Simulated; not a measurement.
# B2N3Li6, r2SCAN: a self-consistent calculation at fixed positions

Program: an electronic-structure code (development build), plane waves with its own PAW datasets. The cell is a crystal's, with a point defect. It was generated, and needn't be a real material.

## Input

Lengths are in Å, energies in eV and positions fractional. Keys for the starting density, mixing and convergence are left out.

```yaml
crystal:
  lattice:
    - [4.687594, -0.0004, 0.053862]
    - [-0.0004, 4.674831, 0.002204]
    - [0.061004, 0.002496, 5.300256]
  atoms:
    - { symbol: B, position: [0.994268, 0.995676, 0.002532] }
    - { symbol: B, position: [0.498939, 0.500453, 0.497337] }
    - { symbol: "N", position: [0.202899, 0.796735, 0.008835] }
    - { symbol: "N", position: [0.699012, 0.707371, 0.495573] }
    - { symbol: "N", position: [0.789984, 0.202596, 0.994133] }
    - { symbol: Li, position: [0.997947, 0.497051, 0.248112] }
    - { symbol: Li, position: [0.006518, 0.505678, 0.757801] }
    - { symbol: Li, position: [0.498967, 0.00204, 0.25175] }
    - { symbol: Li, position: [0.498723, 0.999156, 0.750824] }
    - { symbol: Li, position: [0.001222, 0.002935, 0.498011] }
    - { symbol: Li, position: [0.499055, 0.501347, 6.9e-05] }
kpoints:
  mp_grid: { grid: [4, 4, 4], shift: [0.0, 0.0, 0.0] }
magnetization:
  spin_polarized: false
scf:
  occupations: { method: fermi_dirac }
  lower_state_search: "off"
hamiltonian:
  pseudopotentials: { kind: paw }
  xc: r2scan
basis:
  ecutwfc: 500
```

## Result

- Free energy: -2704.8593 eV per cell, -245.8963 eV per atom (its zero depends on the PAW datasets)
- Energy extrapolated to zero smearing: -2704.8154 eV per cell
- Valence electrons: 39
- k-points at the start of the run: 36
- Spin: not polarised

Electrons near each atom are the smooth valence density's integral over a sphere (radii in Å: B 1.15, N 1.02, Li 1.40). The spheres may overlap, only waves up to 11 Å⁻¹ are summed, and the values aren't ionic charges.

| Atom | Electrons |
|---|---|
| B 1 | 4.32 |
| B 2 | 3.34 |
| N 3 | 5.13 |
| N 4 | 5.09 |
| N 5 | 5.11 |
| Li 6 | 3.08 |
| Li 7 | 3.03 |
| Li 8 | 3.10 |
| Li 9 | 3.09 |
| Li 10 | 2.83 |
| Li 11 | 3.25 |

Long-wave Fourier components of the smooth valence density, as its integral over the cell times exp(-iG·r), in electrons:

| h k l | d, Å | Re | Im |
|---|---|---|---|
| 0 0 1 | 5.299 | 4.69 | -0.33 |
| 1 0 0 | 4.687 | 0.83 | 4.11 |
| 0 1 0 | 4.675 | 1.26 | 4.25 |
| 1 0 1 | 3.551 | 2.65 | -3.64 |
| 0 1 1 | 3.507 | 2.76 | -3.67 |
| 0 1 -1 | 3.504 | 2.12 | -3.66 |
| 1 0 -1 | 3.471 | 2.84 | -3.55 |
| 1 -1 0 | 3.310 | -3.77 | 0.12 |
| 1 1 0 | 3.309 | 3.45 | -1.49 |
| 1 1 1 | 2.829 | 9.26 | 1.87 |
| 1 -1 1 | 2.827 | -9.50 | -0.39 |
| 1 -1 -1 | 2.788 | -8.97 | -0.19 |
| 1 1 -1 | 2.786 | 9.54 | 1.90 |
| 0 0 2 | 2.650 | 7.91 | 0.29 |

This state isn't known to be the ground state.
